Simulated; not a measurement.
# SnSe3S, PBE: a self-consistent calculation at fixed positions

Program: an electronic-structure code (development build), plane waves with its own PAW datasets. The cell is a known structure type with other elements put in, then strained and with its atoms displaced. It was generated, and needn't be a real material.

## Input

Lengths are in Å, energies in eV and positions fractional. Keys for the starting density, mixing and convergence are left out.

```yaml
crystal:
  lattice:
    - [5.756313, 0.002605, -0.007022]
    - [0.002605, 5.729413, 0.027947]
    - [-0.007022, 0.027947, 5.7203]
  atoms:
    - { symbol: Sn, position: [0.505512, 0.505106, 0.500433] }
    - { symbol: Se, position: [0.009396, 0.508205, 0.505985] }
    - { symbol: Se, position: [0.50092, 0.002536, 0.496284] }
    - { symbol: Se, position: [0.496743, 0.497055, 0.996759] }
    - { symbol: S, position: [0.99154, 0.005699, 0.989441] }
kpoints:
  mp_grid: { grid: [3, 3, 3], shift: [0.5, 0.0, 0.5] }
magnetization:
  spin_polarized: false
scf:
  occupations: { method: fermi_dirac }
  lower_state_search: "off"
hamiltonian:
  pseudopotentials: { kind: paw }
  xc: pbe
basis:
  ecutwfc: 420
```

## Result

- Free energy: -23328.4362 eV per cell, -4665.6872 eV per atom (its zero depends on the PAW datasets)
- Energy extrapolated to zero smearing: -23328.2165 eV per cell
- Valence electrons: 68
- k-points at the start of the run: 14
- Spin: not polarised

Electrons near each atom are the smooth valence density's integral over a sphere (radii in Å: Sn 1.40, Se 1.40, S 1.32). The spheres may overlap, only waves up to 11 Å⁻¹ are summed, and the values aren't ionic charges.

| Atom | Electrons |
|---|---|
| Sn 1 | 11.94 |
| Se 2 | 14.63 |
| Se 3 | 14.65 |
| Se 4 | 14.64 |
| S 5 | 4.69 |

Long-wave Fourier components of the smooth valence density, as its integral over the cell times exp(-iG·r), in electrons:

| h k l | d, Å | Re | Im |
|---|---|---|---|
| 1 0 0 | 5.756 | -20.9 | -0.39 |
| 0 1 0 | 5.729 | -20.8 | 0.44 |
| 0 0 1 | 5.720 | -20.8 | 0.84 |
| 0 1 1 | 4.068 | 0.85 | -1.95 |
| 1 1 0 | 4.063 | 0.95 | 1.58 |
| 1 0 -1 | 4.062 | 0.91 | -0.46 |
| 1 -1 0 | 4.059 | 0.89 | 0.30 |
| 1 0 1 | 4.053 | 0.95 | 1.00 |
| 0 1 -1 | 4.028 | 0.85 | -0.32 |
| 1 -1 -1 | 3.324 | 28.6 | 0.04 |
| 1 1 1 | 3.320 | 28.4 | -0.14 |
| 1 1 -1 | 3.304 | 28.4 | -0.72 |
| 1 -1 1 | 3.297 | 28.4 | 0.61 |
| 2 0 0 | 2.878 | 41.5 | -1.24 |

This state isn't known to be the ground state.
